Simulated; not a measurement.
# Bi2O4ILa, a composed functional: a self-consistent calculation at fixed positions

Program: an electronic-structure code (development build), plane waves with its own PAW datasets. The cell is a known structure type with other elements put in, at an estimated volume, with no exact symmetry. It was generated, and needn't be a real material.

## Input

Lengths are in Å, energies in eV and positions fractional. Keys for the starting density, mixing and convergence are left out.

```yaml
crystal:
  lattice:
    - [3.85254054, 0.03697101, 0.00058308]
    - [0.03697101, 3.80754184, -0.0226461]
    - [0.00141915, -0.05517783, 9.39668918]
  atoms:
    - { symbol: Bi, position: [0.500474, 0.516797, 0.73889] }
    - { symbol: Bi, position: [0.505695, 0.501003, 0.27244] }
    - { symbol: O, position: [0.506455, 0.997892, 0.85213] }
    - { symbol: O, position: [9.9e-05, 0.49663, 0.852234] }
    - { symbol: O, position: [0.483158, 0.003426, 0.133114] }
    - { symbol: O, position: [0.988192, 0.500145, 0.143129] }
    - { symbol: I, position: [0.003314, 0.999714, 0.503363] }
    - { symbol: La, position: [0.994853, 0.004708, 0.005397] }
kpoints:
  mp_grid: { grid: [5, 5, 2], shift: [0.0, 0.5, 0.0] }
magnetization:
  spin_polarized: false
scf:
  occupations: { method: fermi_dirac }
  lower_state_search: "off"
hamiltonian:
  pseudopotentials: { kind: paw }
  xc: { exchange: rpw86, correlation: lyp }
basis:
  ecutwfc: 420
```

## Result

- Free energy: -41093.8671 eV per cell, -5136.7334 eV per atom (its zero depends on the PAW datasets)
- Energy extrapolated to zero smearing: -41093.8671 eV per cell
- Valence electrons: 82
- k-points at the start of the run: 26
- Spin: not polarised

Electrons near each atom are the smooth valence density's integral over a sphere (radii in Å: Bi 1.40, O 0.95, I 1.40, La 1.40). The spheres may overlap, only waves up to 11 Å⁻¹ are summed, and the values aren't ionic charges.

| Atom | Electrons |
|---|---|
| Bi 1 | 12.87 |
| Bi 2 | 12.70 |
| O 3 | 5.80 |
| O 4 | 5.79 |
| O 5 | 5.78 |
| O 6 | 5.78 |
| I 7 | 15.21 |
| La 8 | 8.58 |

Long-wave Fourier components of the smooth valence density, as the integral over the cell of the density times exp(-iG·r), in electrons:

| h k l | d, Å | Re | Im |
|---|---|---|---|
| 0 0 1 | 9.396 | 5.50 | 0.59 |
| 0 0 2 | 4.698 | -5.85 | 0.20 |
| 1 0 0 | 3.852 | -1.30 | 0.35 |
| 0 1 0 | 3.807 | -1.29 | 0.77 |
| 1 0 1 | 3.565 | -4.37 | 0.12 |
| 1 0 -1 | 3.563 | -4.44 | 0.61 |
| 0 1 -1 | 3.543 | -3.02 | -0.58 |
| 0 1 1 | 3.514 | -4.87 | -0.10 |
| 0 0 3 | 3.132 | -17.8 | -1.89 |
| 1 0 2 | 2.979 | 28.4 | -2.07 |
| 1 0 -2 | 2.978 | 29.2 | 1.21 |
| 0 1 -2 | 2.975 | 29.8 | 0.91 |
| 0 1 2 | 2.941 | 29.5 | -2.71 |
| 1 1 0 | 2.734 | 9.76 | -1.87 |

This state isn't known to be the ground state.
